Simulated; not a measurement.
# Nb4Ru4Ge4, r2SCAN: a self-consistent calculation at fixed positions

Program: an electronic-structure code (development build), plane waves with its own PAW datasets. The cell is a known structure type with other elements put in, then strained and with its atoms displaced. It was generated, and needn't be a real material.

## Input

Lengths are in Å, energies in eV and positions fractional. Keys for the starting density, mixing and convergence are left out.

```yaml
crystal:
  lattice:
    - [6.505716, 0.019831, -0.017013]
    - [0.011958, 3.912989, -0.01729]
    - [-0.019533, -0.032922, 7.510599]
  atoms:
    - { symbol: Nb, position: [0.974394, 0.259851, 0.65902] }
    - { symbol: Nb, position: [0.535043, 0.838399, 0.16641] }
    - { symbol: Nb, position: [0.485081, 0.26552, 0.850712] }
    - { symbol: Nb, position: [0.014027, 0.734922, 0.300116] }
    - { symbol: Ru, position: [0.354207, 0.287434, 0.465709] }
    - { symbol: Ru, position: [0.116672, 0.736053, 0.914506] }
    - { symbol: Ru, position: [0.843348, 0.255356, 0.06758] }
    - { symbol: Ru, position: [0.642009, 0.659488, 0.559594] }
    - { symbol: Ge, position: [0.72166, 0.311523, 0.368518] }
    - { symbol: Ge, position: [0.723626, 0.737884, 0.851334] }
    - { symbol: Ge, position: [0.252044, 0.331014, 0.139559] }
    - { symbol: Ge, position: [0.25878, 0.786453, 0.611386] }
kpoints:
  mp_grid: { grid: [3, 5, 3], shift: [0.5, 0.5, 0.0] }
magnetization:
  spin_polarized: false
scf:
  occupations: { method: cold, width: 0.0185 }
  lower_state_search: "off"
hamiltonian:
  pseudopotentials: { kind: paw }
  xc: r2scan
basis:
  ecutwfc: 500
```

## Result

- Free energy: -59029.7118 eV per cell, -4919.1426 eV per atom (its zero depends on the PAW datasets)
- Energy extrapolated to zero smearing: -59029.7118 eV per cell
- Valence electrons: 172
- k-points at the start of the run: 23
- Spin: not polarised

Electrons near each atom are the smooth valence density's integral over a sphere (radii in Å: Nb 1.40, Ru 1.40, Ge 1.40). The spheres may overlap, only waves up to 11 Å⁻¹ are summed, and the values aren't ionic charges.

| Atom | Electrons |
|---|---|
| Nb 1 | 11.21 |
| Nb 2 | 11.30 |
| Nb 3 | 11.38 |
| Nb 4 | 11.28 |
| Ru 5 | 15.55 |
| Ru 6 | 15.24 |
| Ru 7 | 15.35 |
| Ru 8 | 15.87 |
| Ge 9 | 14.15 |
| Ge 10 | 13.75 |
| Ge 11 | 13.47 |
| Ge 12 | 13.71 |

Long-wave Fourier components of the smooth valence density, as its integral over the cell times exp(-iG·r), in electrons:

| h k l | d, Å | Re | Im |
|---|---|---|---|
| 0 0 1 | 7.510 | -1.91 | 1.03 |
| 1 0 0 | 6.506 | -4.24 | 3.97 |
| 1 0 -1 | 4.930 | 10.9 | 3.97 |
| 1 0 1 | 4.905 | 13.2 | 3.13 |
| 0 1 0 | 3.913 | -16.1 | -0.97 |
| 0 0 2 | 3.755 | 11.0 | -3.70 |
| 0 1 -1 | 3.483 | 25.0 | -0.94 |
| 0 1 1 | 3.458 | -12.8 | 2.74 |
| 1 1 0 | 3.362 | 1.35 | 0.39 |
| 1 -1 0 | 3.344 | -0.22 | -6.73 |
| 1 0 -2 | 3.260 | 8.56 | -1.86 |
| 2 0 0 | 3.253 | -19.2 | -7.18 |
| 1 0 2 | 3.245 | -20.1 | -4.79 |
| 1 1 -1 | 3.080 | -13.4 | 8.60 |

This state isn't known to be the ground state.
